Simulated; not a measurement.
# Sr4Ga2Ta2O12, r2SCAN: a self-consistent calculation at fixed positions

Program: an electronic-structure code (development build), plane waves with its own PAW datasets. The cell is disordered. It was generated, and needn't be a real material.

## Input

Lengths are in Å, energies in eV and positions fractional. Keys for the starting density, mixing and convergence are left out.

```yaml
crystal:
  lattice:
    - [5.509937, 0.229053, -0.688426]
    - [0.149907, 6.082017, 0.012035]
    - [1.066621, 0.881162, 7.394543]
  atoms:
    - { symbol: Sr, position: [0.375671, 0.874955, 0.141346] }
    - { symbol: Sr, position: [0.121593, 0.427362, 0.522027] }
    - { symbol: Sr, position: [0.659486, 0.716539, 0.795702] }
    - { symbol: Sr, position: [0.671662, 0.28, 0.258899] }
    - { symbol: Ga, position: [0.760038, 0.697236, 0.348903] }
    - { symbol: Ga, position: [0.289353, 0.994979, 0.635828] }
    - { symbol: Ta, position: [0.427608, 0.269674, 0.852057] }
    - { symbol: Ta, position: [0.938076, 0.122903, 0.847107] }
    - { symbol: O, position: [0.977972, 0.733023, 0.127579] }
    - { symbol: O, position: [0.21825, 0.521614, 0.072292] }
    - { symbol: O, position: [0.060421, 0.467677, 0.876269] }
    - { symbol: O, position: [0.527092, 0.553592, 0.536763] }
    - { symbol: O, position: [0.19995, 0.106828, 0.359298] }
    - { symbol: O, position: [0.512716, 0.906853, 0.442736] }
    - { symbol: O, position: [0.167194, 0.824791, 0.449809] }
    - { symbol: O, position: [0.89233, 0.862515, 0.533655] }
    - { symbol: O, position: [0.785156, 0.113924, 0.567548] }
    - { symbol: O, position: [0.076133, 0.744802, 0.692809] }
    - { symbol: O, position: [0.235112, 0.67685, 0.87647] }
    - { symbol: O, position: [0.951807, 0.002017, 0.146898] }
kpoints:
  mp_grid: { grid: [3, 3, 3], shift: [0.5, 0.5, 0.5] }
magnetization:
  spin_polarized: false
scf:
  occupations: { method: fermi_dirac }
  lower_state_search: "off"
hamiltonian:
  pseudopotentials: { kind: paw }
  xc: r2scan
basis:
  ecutwfc: 500
```

## Result

- Free energy: -48481.0275 eV per cell, -2424.0514 eV per atom (its zero depends on the PAW datasets)
- Energy extrapolated to zero smearing: -48480.8693 eV per cell
- Valence electrons: 164
- k-points at the start of the run: 14
- Spin: not polarised

Electrons near each atom are the smooth valence density's integral over a sphere (radii in Å: Sr 1.40, Ga 1.40, Ta 1.40, O 0.95). The spheres may overlap, only waves up to 11 Å⁻¹ are summed, and the values aren't ionic charges.

| Atom | Electrons |
|---|---|
| Sr 1 | 8.31 |
| Sr 2 | 8.32 |
| Sr 3 | 8.27 |
| Sr 4 | 8.11 |
| Ga 5 | 12.65 |
| Ga 6 | 12.78 |
| Ta 7 | 11.08 |
| Ta 8 | 11.09 |
| O 9 | 5.54 |
| O 10 | 5.54 |
| O 11 | 5.64 |
| O 12 | 5.60 |
| O 13 | 5.57 |
| O 14 | 5.70 |
| O 15 | 5.60 |
| O 16 | 5.69 |
| O 17 | 5.56 |
| O 18 | 5.73 |
| O 19 | 5.67 |
| O 20 | 5.60 |

Long-wave Fourier components of the smooth valence density, as its integral over the cell times exp(-iG·r), in electrons:

| h k l | d, Å | Re | Im |
|---|---|---|---|
| 0 0 1 | 7.465 | -14.9 | 10.9 |
| 0 1 0 | 6.026 | 15.0 | 17.7 |
| 1 0 0 | 5.545 | 11.6 | -10.7 |
| 0 1 1 | 4.994 | -2.03 | -10.4 |
| 1 0 1 | 4.485 | 16.8 | -4.35 |
| 0 1 -1 | 4.434 | -19.8 | -9.35 |
| 1 0 -1 | 4.418 | -8.82 | -7.47 |
| 1 1 0 | 4.215 | 0.63 | 2.92 |
| 1 -1 0 | 3.958 | 4.14 | -7.15 |
| 1 1 1 | 3.833 | 3.54 | 16.2 |
| 0 0 2 | 3.733 | 0.81 | 7.79 |
| 1 -1 -1 | 3.600 | -0.81 | 10.2 |
| 1 1 -1 | 3.527 | 9.66 | 10.7 |
| 1 -1 1 | 3.402 | -12.4 | 7.36 |

This state isn't known to be the ground state.
